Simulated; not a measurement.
# BrSmBi2Sn4, a composed functional: a self-consistent calculation at fixed positions

Program: an electronic-structure code (development build), plane waves with its own PAW datasets. The cell is a known structure type with other elements put in, then strained and with its atoms displaced. It was generated, and needn't be a real material.

## Input

Lengths are in Å, energies in eV and positions fractional. Keys for the starting density, mixing and convergence are left out.

```yaml
crystal:
  lattice:
    - [4.459484, 0.047767, 0.014309]
    - [0.047767, 4.369211, 0.002178]
    - [0.03366, 0.005124, 10.299047]
  atoms:
    - { symbol: Br, position: [0.018301, 0.985741, 0.49341] }
    - { symbol: Sm, position: [0.981668, 0.999613, 0.014235] }
    - { symbol: Bi, position: [0.5203, 0.529229, 0.717498] }
    - { symbol: Bi, position: [0.497251, 0.495457, 0.278331] }
    - { symbol: Sn, position: [0.505751, 0.984465, 0.849191] }
    - { symbol: Sn, position: [0.013074, 0.495713, 0.833028] }
    - { symbol: Sn, position: [0.479355, 0.996658, 0.160878] }
    - { symbol: Sn, position: [0.046972, 0.504028, 0.174764] }
kpoints:
  mp_grid: { grid: [4, 4, 2], shift: [0.0, 0.5, 0.5] }
magnetization:
  spin_polarized: false
scf:
  occupations: { method: fermi_dirac }
  lower_state_search: "off"
hamiltonian:
  pseudopotentials: { kind: paw }
  xc: { exchange: { rpw86: 0.6, slater: 0.4 }, correlation: pbe }
basis:
  ecutwfc: 420
```

## Result

- Free energy: -59371.3172 eV per cell, -7421.4146 eV per atom (its zero depends on the PAW datasets)
- Energy extrapolated to zero smearing: -59370.9299 eV per cell
- Valence electrons: 109
- k-points at the start of the run: 16
- Spin: not polarised

Electrons near each atom are the smooth valence density's integral over a sphere (radii in Å: Br 1.40, Sm 1.40, Bi 1.40, Sn 1.40). The spheres may overlap, only waves up to 11 Å⁻¹ are summed, and the values aren't ionic charges.

| Atom | Electrons |
|---|---|
| Br 1 | 5.95 |
| Sm 2 | 14.37 |
| Bi 3 | 13.31 |
| Bi 4 | 13.46 |
| Sn 5 | 12.79 |
| Sn 6 | 12.73 |
| Sn 7 | 12.93 |
| Sn 8 | 12.97 |

Long-wave Fourier components of the smooth valence density, as its integral over the cell times exp(-iG·r), in electrons:

| h k l | d, Å | Re | Im |
|---|---|---|---|
| 0 0 1 | 10.299 | 30.4 | -2.45 |
| 0 0 2 | 5.149 | -24.6 | -1.25 |
| 1 0 0 | 4.459 | -5.41 | -2.97 |
| 0 1 0 | 4.368 | -4.86 | 3.32 |
| 1 0 1 | 4.101 | 4.10 | -1.37 |
| 1 0 -1 | 4.082 | 13.4 | -0.10 |
| 0 1 1 | 4.023 | 9.90 | -1.14 |
| 0 1 -1 | 4.020 | 14.4 | 1.11 |
| 0 0 3 | 3.433 | -20.3 | 0.35 |
| 1 0 2 | 3.381 | 24.4 | 1.35 |
| 1 0 -2 | 3.360 | 28.5 | 2.82 |
| 0 1 2 | 3.333 | 32.3 | -2.42 |
| 0 1 -2 | 3.330 | 31.4 | -0.14 |
| 1 1 0 | 3.155 | -5.18 | 0.17 |

This state isn't known to be the ground state.
